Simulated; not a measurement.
# Tb3O9, a composed functional: a self-consistent calculation at fixed positions

Program: an electronic-structure code (development build), plane waves with its own PAW datasets. The cell is a known structure type with other elements put in, at an estimated volume. It was generated, and needn't be a real material.

## Input

Lengths are in Å, energies in eV and positions fractional. Keys for the starting density, mixing and convergence are left out.

```yaml
crystal:
  lattice:
    - [4.009478, 6.944616, 0.0]
    - [-4.009478, 6.944616, 0.0]
    - [0.0, 0.0, 4.284175]
  atoms:
    - { symbol: Tb, position: [0.5, 0.5, 0.0] }
    - { symbol: Tb, position: [0.5, 0.0, 0.0] }
    - { symbol: Tb, position: [0.0, 0.5, 0.0] }
    - { symbol: O, position: [0.5, 0.5, 0.5] }
    - { symbol: O, position: [0.5, 0.0, 0.5] }
    - { symbol: O, position: [0.0, 0.5, 0.5] }
    - { symbol: O, position: [0.212, 0.212, 0.0] }
    - { symbol: O, position: [0.788, 0.424, 0.0] }
    - { symbol: O, position: [0.576, 0.212, 0.0] }
    - { symbol: O, position: [0.788, 0.788, 0.0] }
    - { symbol: O, position: [0.212, 0.576, 0.0] }
    - { symbol: O, position: [0.424, 0.788, 0.0] }
kpoints:
  mp_grid: { grid: [3, 3, 4], shift: [0.0, 0.0, 0.0] }
magnetization:
  spin_polarized: false
scf:
  occupations: { method: gaussian, width: 0.0921 }
  lower_state_search: "off"
hamiltonian:
  pseudopotentials: { kind: paw }
  xc:
    exchange: { pbe: { weight: 1.0, kappa: 1.282, mu: 0.2025 } }
    correlation: pbesol
total_charge: -2
basis:
  ecutwfc: 420
```

## Result

- Free energy: -34921.0814 eV per cell, -2910.0901 eV per atom (its zero depends on the PAW datasets)
- Energy extrapolated to zero smearing: -34920.9389 eV per cell
- Valence electrons: 113
- k-points at the start of the run: 9
- Spin: not polarised

Electrons near each atom are the smooth valence density's integral over a sphere (radii in Å: Tb 1.40, O 0.95). The spheres may overlap, only waves up to 11 Å⁻¹ are summed, and the values aren't ionic charges.

| Atom | Electrons |
|---|---|
| Tb 1 | 17.58 |
| Tb 2 | 17.58 |
| Tb 3 | 17.58 |
| O 4 | 5.55 |
| O 5 | 5.55 |
| O 6 | 5.55 |
| O 7 | 5.60 |
| O 8 | 5.60 |
| O 9 | 5.60 |
| O 10 | 5.60 |
| O 11 | 5.60 |
| O 12 | 5.60 |

Long-wave Fourier components of the smooth valence density, as its integral over the cell times exp(-iG·r), in electrons:

| h k l | d, Å | Re | Im |
|---|---|---|---|
| 0 1 0 | 6.945 | -27.4 | 0.00 |
| 1 0 0 | 6.945 | -27.4 | 0.00 |
| 1 1 0 | 6.945 | -27.4 | 0.00 |
| 0 0 1 | 4.284 | 58.8 | 0.00 |
| 1 2 0 | 4.010 | -22.3 | 0.00 |
| 2 1 0 | 4.010 | -22.3 | 0.00 |
| 1 -1 0 | 4.010 | -22.3 | 0.00 |
| 0 1 1 | 3.646 | -12.3 | 0.00 |
| 0 1 -1 | 3.646 | -12.3 | 0.00 |
| 1 0 1 | 3.646 | -12.3 | 0.00 |
| 1 0 -1 | 3.646 | -12.3 | 0.00 |
| 1 1 1 | 3.646 | -12.3 | 0.00 |
| 1 1 -1 | 3.646 | -12.3 | 0.00 |
| 0 2 0 | 3.472 | 41.2 | 0.00 |

This state isn't known to be the ground state.
